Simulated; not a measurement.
# Cs8Sn4As8, a composed functional: a self-consistent calculation at fixed positions

Program: an electronic-structure code (development build), plane waves with its own PAW datasets. The cell is strained, with displaced atoms. It was generated, and needn't be a real material.

## Input

Lengths are in Å, energies in eV and positions fractional. Keys for the starting density, mixing and convergence are left out.

```yaml
crystal:
  lattice:
    - [0.005814, 7.946692, 7.166554]
    - [7.527003, -3.969615, 3.585255]
    - [7.51353, 3.962356, -3.564927]
  atoms:
    - { symbol: Cs, position: [0.176698, 0.186097, 0.483942] }
    - { symbol: Cs, position: [0.650752, 0.704415, 0.021959] }
    - { symbol: Cs, position: [0.326427, 0.305863, 0.999459] }
    - { symbol: Cs, position: [0.838842, 0.791996, 0.471527] }
    - { symbol: Cs, position: [0.070987, 0.74389, 0.929907] }
    - { symbol: Cs, position: [0.543173, 0.285206, 0.428051] }
    - { symbol: Cs, position: [0.421254, 0.717737, 0.585124] }
    - { symbol: Cs, position: [0.92674, 0.234978, 0.089037] }
    - { symbol: Sn, position: [0.138736, 0.614967, 0.359406] }
    - { symbol: Sn, position: [0.624837, 0.136304, 0.860438] }
    - { symbol: Sn, position: [0.382232, 0.855556, 0.115577] }
    - { symbol: Sn, position: [0.87553, 0.367079, 0.624508] }
    - { symbol: As, position: [0.155274, 0.893616, 0.26783] }
    - { symbol: As, position: [0.668093, 0.439295, 0.772647] }
    - { symbol: As, position: [0.346886, 0.549082, 0.221875] }
    - { symbol: As, position: [0.84499, 0.085701, 0.734574] }
    - { symbol: As, position: [0.077435, 0.503756, 0.682156] }
    - { symbol: As, position: [0.605822, 0.022787, 0.188578] }
    - { symbol: As, position: [0.410101, 0.993141, 0.816707] }
    - { symbol: As, position: [0.905398, 0.462365, 0.317966] }
kpoints:
  mp_grid: { grid: [2, 2, 2], shift: [0.0, 0.0, 0.0] }
magnetization:
  spin_polarized: false
scf:
  occupations: { method: fermi_dirac, width: 0.1199 }
  lower_state_search: "off"
hamiltonian:
  pseudopotentials: { kind: paw }
  xc: { exchange: r2scan, correlation: pbe }
basis:
  ecutwfc: 500
```

## Result

- Free energy: -108559.1509 eV per cell, -5427.9575 eV per atom (its zero depends on the PAW datasets)
- Energy extrapolated to zero smearing: -108559.1434 eV per cell
- Valence electrons: 248
- k-points at the start of the run: 8
- Spin: not polarised

Electrons near each atom are the smooth valence density's integral over a sphere (radii in Å: Cs 1.40, Sn 1.40, As 1.40). The spheres may overlap, only waves up to 11 Å⁻¹ are summed, and the values aren't ionic charges.

| Atom | Electrons |
|---|---|
| Cs 1 | 6.69 |
| Cs 2 | 6.70 |
| Cs 3 | 6.69 |
| Cs 4 | 6.70 |
| Cs 5 | 6.69 |
| Cs 6 | 6.70 |
| Cs 7 | 6.69 |
| Cs 8 | 6.69 |
| Sn 9 | 12.22 |
| Sn 10 | 12.15 |
| Sn 11 | 12.13 |
| Sn 12 | 12.29 |
| As 13 | 14.12 |
| As 14 | 14.00 |
| As 15 | 14.07 |
| As 16 | 14.12 |
| As 17 | 14.02 |
| As 18 | 13.87 |
| As 19 | 14.04 |
| As 20 | 13.99 |

Long-wave Fourier components of the smooth valence density, as its integral over the cell times exp(-iG·r), in electrons:

| h k l | d, Å | Re | Im |
|---|---|---|---|
| 1 0 0 | 10.644 | -0.10 | 0.45 |
| 0 1 0 | 8.687 | -7.70 | -3.98 |
| 0 0 1 | 8.666 | 1.52 | -3.01 |
| 0 1 1 | 7.520 | 67.2 | 6.09 |
| 1 -1 0 | 7.024 | -73.9 | 4.38 |
| 1 0 1 | 7.018 | -75.5 | -1.05 |
| 1 1 0 | 6.470 | 3.81 | 0.83 |
| 1 0 -1 | 6.457 | -0.87 | 0.23 |
| 1 1 1 | 6.146 | 8.69 | -1.16 |
| 1 -1 -1 | 6.138 | -5.51 | 6.18 |
| 2 0 0 | 5.322 | 3.46 | 3.54 |
| 0 1 -1 | 5.311 | -2.03 | 0.83 |
| 1 -1 1 | 4.961 | 3.07 | -1.22 |
| 2 0 1 | 4.717 | -3.08 | 0.90 |

This state isn't known to be the ground state.
